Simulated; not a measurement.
# K4HgBr2P, a composed functional: a self-consistent calculation at fixed positions

Program: an electronic-structure code (development build), plane waves with its own PAW datasets. The cell is a crystal's, with a point defect. It was generated, and needn't be a real material.

## Input

Lengths are in Å, energies in eV and positions fractional. Keys for the starting density, mixing and convergence are left out.

```yaml
crystal:
  lattice:
    - [2.988535, 5.206756, -0.03993]
    - [-3.03898, 5.235881, 0.005843]
    - [-0.055766, -3.512082, 9.636854]
  atoms:
    - { symbol: K, position: [0.394728, 0.394206, 0.172892] }
    - { symbol: K, position: [0.615312, 0.60191, 0.831256] }
    - { symbol: Hg, position: [0.000256, 0.995393, 0.001109] }
    - { symbol: Br, position: [0.086544, 0.089746, 0.260399] }
    - { symbol: Br, position: [0.905749, 0.91128, 0.734976] }
    - { symbol: K, position: [0.216483, 0.203004, 0.622809] }
    - { symbol: K, position: [0.785341, 0.793557, 0.377477] }
    - { symbol: P, position: [0.391099, 0.592871, 0.477704] }
kpoints:
  mp_grid: { grid: [4, 4, 2], shift: [0.0, 0.0, 0.0] }
magnetization:
  spin_polarized: false
scf:
  occupations: { method: fermi_dirac, width: 0.1 }
  lower_state_search: "off"
hamiltonian:
  pseudopotentials: { kind: paw }
  xc: { exchange: b88, correlation: pbe }
total_charge: 2
basis:
  ecutwfc: 420
```

## Result

- Free energy: -26384.8463 eV per cell, -3298.1058 eV per atom (its zero depends on the PAW datasets)
- Energy extrapolated to zero smearing: -26384.7073 eV per cell
- Valence electrons: 73
- k-points at the start of the run: 20
- Spin: not polarised

Electrons near each atom are the smooth valence density's integral over a sphere (radii in Å: K 1.40, Hg 1.40, Br 1.40, P 1.39). The spheres may overlap, only waves up to 11 Å⁻¹ are summed, and the values aren't ionic charges.

| Atom | Electrons |
|---|---|
| K 1 | 7.81 |
| K 2 | 7.78 |
| Hg 3 | 18.57 |
| Br 4 | 6.02 |
| Br 5 | 6.01 |
| K 6 | 7.78 |
| K 7 | 7.80 |
| P 8 | 3.96 |

Long-wave Fourier components of the smooth valence density, as its integral over the cell times exp(-iG·r), in electrons:

| h k l | d, Å | Re | Im |
|---|---|---|---|
| 0 0 1 | 9.624 | 9.10 | -0.90 |
| 0 1 0 | 5.167 | 15.4 | 2.44 |
| 1 1 -1 | 5.144 | 15.8 | 0.87 |
| 1 0 0 | 5.101 | 15.0 | -1.82 |
| 1 0 -1 | 4.916 | 15.6 | 2.00 |
| 0 1 -1 | 4.912 | 14.2 | -2.04 |
| 1 1 0 | 4.899 | 15.5 | 0.81 |
| 0 0 2 | 4.812 | 2.65 | 0.63 |
| 0 1 1 | 4.262 | 7.21 | -0.98 |
| 1 1 -2 | 4.244 | 7.25 | 0.08 |
| 1 0 1 | 4.186 | 7.00 | 2.39 |
| 1 0 -2 | 3.895 | 28.5 | -0.97 |
| 0 1 -2 | 3.862 | 28.8 | 3.54 |
| 1 1 1 | 3.860 | 28.0 | -0.93 |

This state isn't known to be the ground state.
